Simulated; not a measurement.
# Cs2H2O8, r2SCAN: a self-consistent calculation at fixed positions

Program: an electronic-structure code (development build), plane waves with its own PAW datasets. The cell is disordered. It was generated, and needn't be a real material.

## Input

Lengths are in Å, energies in eV and positions fractional. Keys for the starting density, mixing and convergence are left out.

```yaml
crystal:
  lattice:
    - [5.935995, -0.543677, -0.39554]
    - [-0.370571, 5.372013, 0.962439]
    - [-1.101106, 0.755644, 6.257583]
  atoms:
    - { symbol: Cs, position: [0.824042, 0.460849, 0.72077] }
    - { symbol: Cs, position: [0.298625, 0.99957, 0.455768] }
    - { symbol: H, position: [0.513763, 0.666678, 0.333384] }
    - { symbol: H, position: [0.264746, 0.355922, 0.843241] }
    - { symbol: O, position: [0.743401, 0.678974, 0.063798] }
    - { symbol: O, position: [0.016069, 0.592212, 0.24563] }
    - { symbol: O, position: [0.961607, 0.931907, 0.970698] }
    - { symbol: O, position: [0.426949, 0.151265, 0.879147] }
    - { symbol: O, position: [0.876888, 0.272849, 0.220324] }
    - { symbol: O, position: [0.482427, 0.467369, 0.992517] }
    - { symbol: O, position: [0.260727, 0.905232, 0.033903] }
    - { symbol: O, position: [0.477859, 0.812073, 0.946957] }
kpoints:
  mp_grid: { grid: [3, 4, 3], shift: [0.0, 0.0, 0.0] }
magnetization:
  spin_polarized: false
scf:
  occupations: { method: tetrahedron }
  lower_state_search: "off"
hamiltonian:
  pseudopotentials: { kind: paw }
  xc: r2scan
basis:
  ecutwfc: 500
```

## Result

- Free energy: -15920.2103 eV per cell, -1326.6842 eV per atom (its zero depends on the PAW datasets)
- Valence electrons: 68
- k-points at the start of the run: 19
- Spin: not polarised

Electrons near each atom are the smooth valence density's integral over a sphere (radii in Å: Cs 1.40, H 0.66, O 0.95). The spheres may overlap, only waves up to 11 Å⁻¹ are summed, and the values aren't ionic charges.

| Atom | Electrons |
|---|---|
| Cs 1 | 6.69 |
| Cs 2 | 6.70 |
| H 3 | 0.47 |
| H 4 | 0.46 |
| O 5 | 5.29 |
| O 6 | 5.27 |
| O 7 | 5.33 |
| O 8 | 5.38 |
| O 9 | 5.27 |
| O 10 | 5.34 |
| O 11 | 5.30 |
| O 12 | 5.36 |

Long-wave Fourier components of the smooth valence density, as its integral over the cell times exp(-iG·r), in electrons:

| h k l | d, Å | Re | Im |
|---|---|---|---|
| 0 0 1 | 5.970 | 24.4 | -3.06 |
| 1 0 0 | 5.759 | -1.58 | -0.22 |
| 0 1 0 | 5.191 | 0.89 | 5.65 |
| 1 0 -1 | 4.659 | -6.72 | 11.9 |
| 0 1 1 | 4.578 | 4.63 | 10.1 |
| 1 -1 -1 | 4.120 | 5.34 | -5.52 |
| 1 -1 0 | 4.068 | -3.92 | -14.2 |
| 1 0 1 | 3.771 | -5.45 | -7.53 |
| 1 1 0 | 3.674 | -1.86 | -13.4 |
| 0 1 -1 | 3.479 | -0.95 | 4.43 |
| 1 1 1 | 3.214 | 2.22 | -1.59 |
| 1 1 -1 | 3.050 | 5.07 | 0.91 |
| 0 0 2 | 2.985 | 9.35 | 3.88 |
| 1 -1 -2 | 2.968 | 13.7 | -4.36 |

This state isn't known to be the ground state.
